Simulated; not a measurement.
# Ca4Ga2, r2SCAN: a self-consistent calculation at fixed positions

Program: an electronic-structure code (development build), plane waves with its own PAW datasets. The cell is a known structure type with other elements put in, then strained and with its atoms displaced. It was generated, and needn't be a real material.

## Input

Lengths are in Å, energies in eV and positions fractional. Keys for the starting density, mixing and convergence are left out.

```yaml
crystal:
  lattice:
    - [5.301988, -0.044782, -0.068813]
    - [2.697827, -5.754884, 0.012456]
    - [0.065827, 0.042865, -5.434458]
  atoms:
    - { symbol: Ca, position: [0.446066, 0.142968, 0.803317] }
    - { symbol: Ca, position: [0.558008, 0.821058, 0.264073] }
    - { symbol: Ga, position: [0.112279, 0.824167, 0.739735] }
    - { symbol: Ga, position: [0.947239, 0.094543, 0.239562] }
    - { symbol: Ca, position: [0.783216, 0.386159, 0.760399] }
    - { symbol: Ca, position: [0.287097, 0.473849, 0.250358] }
kpoints:
  mp_grid: { grid: [4, 3, 4], shift: [0.5, 0.0, 0.5] }
magnetization:
  spin_polarized: false
scf:
  occupations: { method: fermi_dirac }
  lower_state_search: "off"
hamiltonian:
  pseudopotentials: { kind: paw }
  xc: r2scan
basis:
  ecutwfc: 500
```

## Result

- Free energy: -14867.0348 eV per cell, -2477.8391 eV per atom (its zero depends on the PAW datasets)
- Energy extrapolated to zero smearing: -14866.9568 eV per cell
- Valence electrons: 66
- k-points at the start of the run: 24
- Spin: not polarised

Electrons near each atom are the smooth valence density's integral over a sphere (radii in Å: Ca 1.40, Ga 1.40). The spheres may overlap, only waves up to 11 Å⁻¹ are summed, and the values aren't ionic charges.

| Atom | Electrons |
|---|---|
| Ca 1 | 8.55 |
| Ca 2 | 8.44 |
| Ga 3 | 11.81 |
| Ga 4 | 11.89 |
| Ca 5 | 8.47 |
| Ca 6 | 8.45 |

Long-wave Fourier components of the smooth valence density, as its integral over the cell times exp(-iG·r), in electrons:

| h k l | d, Å | Re | Im |
|---|---|---|---|
| 0 1 0 | 5.731 | 9.31 | -1.84 |
| 0 0 1 | 5.433 | 2.45 | -0.41 |
| 1 1 0 | 4.842 | 13.4 | 1.19 |
| 1 0 0 | 4.780 | 4.66 | -3.37 |
| 0 1 -1 | 3.975 | 1.89 | -2.24 |
| 0 1 1 | 3.911 | 0.19 | -4.90 |
| 1 1 1 | 3.644 | -3.27 | 2.42 |
| 1 0 1 | 3.643 | 0.30 | 1.41 |
| 1 1 -1 | 3.586 | 1.03 | -1.00 |
| 1 0 -1 | 3.537 | -2.78 | -0.99 |
| 1 2 0 | 3.125 | 2.97 | -1.31 |
| 1 -1 0 | 3.075 | -1.34 | 0.54 |
| 0 2 0 | 2.866 | -0.60 | 4.87 |
| 0 0 2 | 2.716 | -36.3 | 2.52 |

This state isn't known to be the ground state.
